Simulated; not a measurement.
# FeO3Y, r2SCAN +U with spin-orbit coupling: a self-consistent calculation at fixed positions

Program: an electronic-structure code (development build), plane waves with its own PAW datasets. The cell is a known structure type with other elements put in, at an estimated volume. It was generated, and needn't be a real material.

## Input

Lengths are in Å, energies in eV and positions fractional. Keys for the starting density, mixing and convergence are left out.

```yaml
crystal:
  lattice:
    - [4.0559062, 0.0, 0.0]
    - [0.0, 4.0559062, 0.0]
    - [0.0, 0.0, 4.0559062]
  atoms:
    - { symbol: Fe, position: [0.0, 0.0, 0.0] }
    - { symbol: O, position: [0.5, 0.0, 0.0] }
    - { symbol: O, position: [0.0, 0.5, 0.0] }
    - { symbol: O, position: [0.0, 0.0, 0.5] }
    - { symbol: "Y", position: [0.5, 0.5, 0.5] }
kpoints:
  mp_grid: { grid: [5, 5, 5], shift: [0.5, 0.5, 0.5] }
magnetization:
  noncollinear: true
  spin_orbit: true
scf:
  occupations: { method: fermi_dirac, width: 0.0266 }
hamiltonian:
  pseudopotentials: { kind: paw_fr }
  xc: r2scan
  hubbard:
    projectors: all-electron-ortho-atomic
    sites: [{ species: Fe, l: d, u: 4.79, j: 0.56 }]
basis:
  ecutwfc: 500
```

## Result

- Free energy: -10044.3811 eV per cell, -2008.8762 eV per atom (its zero depends on the PAW datasets)
- Energy extrapolated to zero smearing: -10044.3781 eV per cell
- Valence electrons: 45
- k-points at the start of the run: 10
- Spin: spinor wavefunctions, with every site's spin moment under 0.01 μB

Electrons near each atom are the smooth valence density's integral over a sphere (radii in Å: Fe 1.40, O 0.95, Y 1.40). The spheres may overlap, only waves up to 11 Å⁻¹ are summed, and the values aren't ionic charges.

| Atom | Electrons |
|---|---|
| Fe 1 | 15.92 |
| O 2 | 5.62 |
| O 3 | 5.62 |
| O 4 | 5.62 |
| Y 5 | 8.40 |

Eigenvalues of the Hubbard occupation matrices (spin and orbital together):

- Fe 1 3d: 0.22 0.22 0.22 0.22 0.69 0.69 0.99 0.99 0.99 0.99

Long-wave Fourier components of the smooth valence density, as the integral over the cell of the density times exp(-iG·r), in electrons:

| h k l | d, Å | Re | Im |
|---|---|---|---|
| 0 0 1 | 4.056 | 11.4 | 0.00 |
| 0 1 0 | 4.056 | 11.4 | 0.00 |
| 1 0 0 | 4.056 | 11.4 | 0.00 |
| 0 1 1 | 2.868 | 11.4 | 0.00 |
| 0 1 -1 | 2.868 | 11.4 | 0.00 |
| 1 0 1 | 2.868 | 11.4 | 0.00 |
| 1 0 -1 | 2.868 | 11.4 | 0.00 |
| 1 1 0 | 2.868 | 11.4 | 0.00 |
| 1 -1 0 | 2.868 | 11.4 | 0.00 |
| 1 1 1 | 2.342 | -5.12 | 0.00 |
| 1 1 -1 | 2.342 | -5.12 | 0.00 |
| 1 -1 1 | 2.342 | -5.12 | 0.00 |
| 1 -1 -1 | 2.342 | -5.12 | 0.00 |
| 0 0 2 | 2.028 | 20.5 | 0.00 |

A later search on this cell and these settings reached a state 623 meV per atom lower, so the state above isn't the ground state.
